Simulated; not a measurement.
# Si2Cu2Er, LDA: a self-consistent calculation at fixed positions

Program: an electronic-structure code (development build), plane waves with its own PAW datasets. The cell is a known structure type with other elements put in, at an estimated volume. It was generated, and needn't be a real material.

## Input

Lengths are in Å, energies in eV and positions fractional. Keys for the starting density, mixing and convergence are left out.

```yaml
crystal:
  lattice:
    - [0.0, 4.0326924, 0.0]
    - [4.0326924, 0.0, 0.0]
    - [2.0163462, 2.0163462, -4.91465655]
  atoms:
    - { symbol: Si, position: [0.378, 0.378, 0.244], spin: 0.0 }
    - { symbol: Si, position: [0.622, 0.622, 0.756], spin: 0.0 }
    - { symbol: Cu, position: [0.75, 0.25, 0.5], spin: 1.0 }
    - { symbol: Cu, position: [0.25, 0.75, 0.5], spin: 1.0 }
    - { symbol: Er, position: [0.0, 0.0, 0.0], spin: -3.0 }
kpoints:
  mp_grid: { grid: [5, 5, 4], shift: [0.0, 0.0, 0.0] }
magnetization:
  spin_polarized: true
scf:
  occupations: { method: tetrahedron }
hamiltonian:
  pseudopotentials: { kind: paw }
  xc: lda
basis:
  ecutwfc: 420
```

## Result

- Free energy: -26194.1004 eV per cell, -5238.8201 eV per atom (its zero depends on the PAW datasets)
- Valence electrons: 68
- k-points at the start of the run: 51 (the crystal's symmetry wasn't imposed)
- Spin: collinear
- Total spin moment of the cell: about -2.5 μB

Electrons near each atom are the smooth valence density's integral over a sphere (radii in Å: Si 1.40, Cu 1.40, Er 1.40). The spheres may overlap, only waves up to 11 Å⁻¹ are summed, and the values aren't ionic charges. The spin moments are the program's own, from other spheres that don't overlap.

| Atom | Electrons | Spin moment, μB |
|---|---|---|
| Si 1 | 3.56 | 0.00 |
| Si 2 | 3.56 | 0.00 |
| Cu 3 | 18.77 | 0.00 |
| Cu 4 | 18.77 | 0.00 |
| Er 5 | 19.96 | -2.51 |

Long-wave Fourier components of the smooth valence density, as its integral over the cell times exp(-iG·r), in electrons:

| h k l | d, Å | Re | Im |
|---|---|---|---|
| 0 0 1 | 4.915 | -15.5 | 0.00 |
| 0 1 0 | 3.731 | 13.8 | 0.00 |
| 0 1 1 | 3.731 | 13.8 | 0.00 |
| 1 0 0 | 3.731 | 13.8 | 0.00 |
| 1 0 1 | 3.731 | 13.8 | 0.00 |
| 1 1 1 | 2.852 | -12.6 | 0.00 |
| 1 -1 0 | 2.852 | -12.6 | 0.00 |
| 0 1 2 | 2.543 | 13.6 | 0.00 |
| 0 1 -1 | 2.543 | 13.6 | 0.00 |
| 1 0 2 | 2.543 | 13.6 | 0.00 |
| 1 0 -1 | 2.543 | 13.6 | 0.00 |
| 1 1 0 | 2.466 | 38.8 | 0.00 |
| 1 1 2 | 2.466 | 38.8 | 0.00 |
| 1 -1 1 | 2.466 | 38.8 | 0.00 |

This state isn't known to be the ground state. An open f shell has many self-consistent states, and a run often ends in a higher one.
